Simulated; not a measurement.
# Ni2SrSb2, PBE: a self-consistent calculation at fixed positions

Program: an electronic-structure code (development build), plane waves with its own PAW datasets. The cell is strained, with displaced atoms. It was generated, and needn't be a real material.

## Input

Lengths are in Å, energies in eV and positions fractional. Keys for the starting density, mixing and convergence are left out.

```yaml
crystal:
  lattice:
    - [0.042378, 4.300971, 0.035096]
    - [4.332164, 0.042378, -0.036701]
    - [2.231607, 2.129278, -5.567366]
  atoms:
    - { symbol: Ni, position: [0.788849, 0.281721, 0.488628] }
    - { symbol: Ni, position: [0.306875, 0.736496, 0.4938] }
    - { symbol: Sr, position: [0.00146, 0.979472, 0.008842] }
    - { symbol: Sb, position: [0.352665, 0.322177, 0.22919] }
    - { symbol: Sb, position: [0.589622, 0.655863, 0.733174] }
kpoints:
  mp_grid: { grid: [5, 5, 3], shift: [0.5, 0.0, 0.0] }
magnetization:
  spin_polarized: false
scf:
  occupations: { method: fermi_dirac }
  lower_state_search: "off"
hamiltonian:
  pseudopotentials: { kind: paw }
  xc: pbe
basis:
  ecutwfc: 420
```

## Result

- Free energy: -28193.8248 eV per cell, -5638.7650 eV per atom (its zero depends on the PAW datasets)
- Energy extrapolated to zero smearing: -28193.7711 eV per cell
- Valence electrons: 76
- k-points at the start of the run: 38
- Spin: not polarised

Electrons near each atom are the smooth valence density's integral over a sphere (radii in Å: Ni 1.38, Sr 1.40, Sb 1.40). The spheres may overlap, only waves up to 11 Å⁻¹ are summed, and the values aren't ionic charges.

| Atom | Electrons |
|---|---|
| Ni 1 | 17.65 |
| Ni 2 | 17.85 |
| Sr 3 | 8.13 |
| Sb 4 | 13.35 |
| Sb 5 | 13.46 |

Long-wave Fourier components of the smooth valence density, as the integral over the cell of the density times exp(-iG·r), in electrons:

| h k l | d, Å | Re | Im |
|---|---|---|---|
| 0 0 1 | 5.565 | -25.0 | -2.22 |
| 0 1 1 | 4.059 | -8.70 | -3.10 |
| 1 0 0 | 4.033 | -11.2 | -2.44 |
| 0 1 0 | 4.014 | -9.02 | 0.30 |
| 1 0 1 | 3.990 | -5.90 | -5.32 |
| 1 1 1 | 3.082 | -5.13 | 15.0 |
| 1 -1 0 | 3.022 | -4.56 | 7.79 |
| 0 1 2 | 2.841 | 9.11 | 2.36 |
| 1 0 -1 | 2.832 | 16.5 | 0.55 |
| 0 1 -1 | 2.795 | 22.6 | -0.41 |
| 1 0 2 | 2.787 | 12.7 | 4.80 |
| 0 0 2 | 2.783 | 13.9 | -1.53 |
| 1 1 2 | 2.697 | 32.5 | -4.50 |
| 1 1 0 | 2.696 | 24.6 | -9.47 |

This state isn't known to be the ground state. Spin polarisation was switched off, and a magnetic state may lie much lower.
